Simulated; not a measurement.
# TmIn3, r2SCAN: a self-consistent calculation at fixed positions

Program: an electronic-structure code (development build), plane waves with its own PAW datasets. The cell is strained, with displaced atoms. It was generated, and needn't be a real material.

## Input

Lengths are in Å, energies in eV and positions fractional. Keys for the starting density, mixing and convergence are left out.

```yaml
crystal:
  lattice:
    - [4.64322, 0.032152, 0.134315]
    - [0.032152, 4.418134, -0.01743]
    - [0.134315, -0.01743, 4.429087]
  atoms:
    - { symbol: Tm, position: [0.026767, 0.982838, 0.996588], spin: 2.0 }
    - { symbol: In, position: [0.046592, 0.499354, 0.518679] }
    - { symbol: In, position: [0.475261, 0.023605, 0.491178] }
    - { symbol: In, position: [0.510563, 0.494809, 0.040922] }
kpoints:
  mp_grid: { grid: [4, 4, 4], shift: [0.0, 0.5, 0.5] }
magnetization:
  spin_polarized: true
scf:
  occupations: { method: fermi_dirac }
hamiltonian:
  pseudopotentials: { kind: paw }
  xc: r2scan
basis:
  ecutwfc: 500
```

## Result

- Free energy: -29759.7507 eV per cell, -7439.9377 eV per atom (its zero depends on the PAW datasets)
- Energy extrapolated to zero smearing: -29759.6856 eV per cell
- Valence electrons: 62
- k-points at the start of the run: 32
- Spin: collinear
- Total spin moment of the cell: about 1.6 μB

Electrons near each atom are the smooth valence density's integral over a sphere (radii in Å: Tm 1.40, In 1.40). The spheres may overlap, only waves up to 11 Å⁻¹ are summed, and the values aren't ionic charges. The spin moments are the program's own, from other spheres that don't overlap.

| Atom | Electrons | Spin moment, μB |
|---|---|---|
| Tm 1 | 20.89 | 1.57 |
| In 2 | 11.62 | 0.00 |
| In 3 | 11.60 | 0.00 |
| In 4 | 11.58 | 0.00 |

Long-wave Fourier components of the smooth valence density, as its integral over the cell times exp(-iG·r), in electrons:

| h k l | d, Å | Re | Im |
|---|---|---|---|
| 1 0 0 | 4.637 | 8.47 | -6.99 |
| 0 0 1 | 4.423 | 8.68 | -1.47 |
| 0 1 0 | 4.418 | 8.71 | 0.22 |
| 1 0 1 | 3.300 | 9.05 | 5.16 |
| 1 1 0 | 3.222 | 8.53 | 0.96 |
| 1 -1 0 | 3.175 | 8.24 | -5.27 |
| 0 1 -1 | 3.139 | 8.53 | 1.68 |
| 0 1 1 | 3.112 | 8.16 | 3.64 |
| 1 0 -1 | 3.110 | 8.05 | -2.37 |
| 1 1 1 | 2.649 | 33.7 | -4.73 |
| 1 -1 1 | 2.639 | 32.6 | -6.30 |
| 1 1 -1 | 2.562 | 33.2 | -1.13 |
| 1 -1 -1 | 2.524 | 32.0 | -2.66 |
| 2 0 0 | 2.318 | 28.4 | -6.55 |

This state isn't known to be the ground state. An open f shell has many self-consistent states, and a run often ends in a higher one.
